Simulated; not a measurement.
# RbDyCs2F6, PBE: a self-consistent calculation at fixed positions

Program: an electronic-structure code (development build), plane waves with its own PAW datasets. The cell is strained, with displaced atoms. It was generated, and needn't be a real material.

## Input

Lengths are in Å, energies in eV and positions fractional. Keys for the starting density, mixing and convergence are left out.

```yaml
crystal:
  lattice:
    - [0.000429, 4.773228, 4.774839]
    - [4.772118, 0.001749, 4.773519]
    - [4.773, 4.772789, 0.000868]
  atoms:
    - { symbol: Rb, position: [0.458786, 0.529008, 0.481217] }
    - { symbol: Dy, position: [0.99863, 0.99739, 0.998136] }
    - { symbol: Cs, position: [0.270843, 0.220814, 0.253174] }
    - { symbol: Cs, position: [0.732975, 0.76366, 0.75528] }
    - { symbol: F, position: [0.760528, 0.249853, 0.21945] }
    - { symbol: F, position: [0.212305, 0.775556, 0.225603] }
    - { symbol: F, position: [0.205665, 0.761995, 0.824665] }
    - { symbol: F, position: [0.80522, 0.203256, 0.783763] }
    - { symbol: F, position: [0.260111, 0.227977, 0.749848] }
    - { symbol: F, position: [0.782079, 0.80051, 0.219988] }
kpoints:
  mp_grid: { grid: [3, 3, 3], shift: [0.0, 0.0, 0.0] }
magnetization:
  spin_polarized: false
scf:
  occupations: { method: fermi_dirac }
  lower_state_search: "off"
hamiltonian:
  pseudopotentials: { kind: paw }
  xc: pbe
basis:
  ecutwfc: 420
```

## Result

- Free energy: -30074.2209 eV per cell, -3007.4221 eV per atom (its zero depends on the PAW datasets)
- Energy extrapolated to zero smearing: -30073.8125 eV per cell
- Valence electrons: 89
- k-points at the start of the run: 14
- Spin: not polarised

Electrons near each atom are the smooth valence density's integral over a sphere (radii in Å: Rb 1.40, Dy 1.40, Cs 1.40, F 0.96). The spheres may overlap, only waves up to 11 Å⁻¹ are summed, and the values aren't ionic charges.

| Atom | Electrons |
|---|---|
| Rb 1 | 7.56 |
| Dy 2 | 18.60 |
| Cs 3 | 6.68 |
| Cs 4 | 6.68 |
| F 5 | 6.70 |
| F 6 | 6.74 |
| F 7 | 6.77 |
| F 8 | 6.76 |
| F 9 | 6.70 |
| F 10 | 6.76 |

Long-wave Fourier components of the smooth valence density, as its integral over the cell times exp(-iG·r), in electrons:

| h k l | d, Å | Re | Im |
|---|---|---|---|
| 1 1 1 | 5.512 | 18.3 | -1.41 |
| 1 0 0 | 5.512 | 15.7 | -1.69 |
| 0 0 1 | 5.511 | 18.0 | -1.19 |
| 0 1 0 | 5.510 | 18.2 | 1.43 |
| 1 1 0 | 4.774 | 25.0 | 4.24 |
| 0 1 1 | 4.772 | 25.3 | 2.47 |
| 1 0 1 | 4.772 | 25.3 | 3.14 |
| 2 1 1 | 3.376 | 16.1 | 6.76 |
| 1 0 -1 | 3.375 | 16.1 | 0.56 |
| 1 1 2 | 3.375 | 16.7 | 4.21 |
| 1 2 1 | 3.375 | 15.7 | 5.25 |
| 0 1 -1 | 3.374 | 15.1 | 1.33 |
| 1 -1 0 | 3.374 | 15.2 | 0.61 |
| 2 1 0 | 2.879 | 12.4 | 0.89 |

This state isn't known to be the ground state.
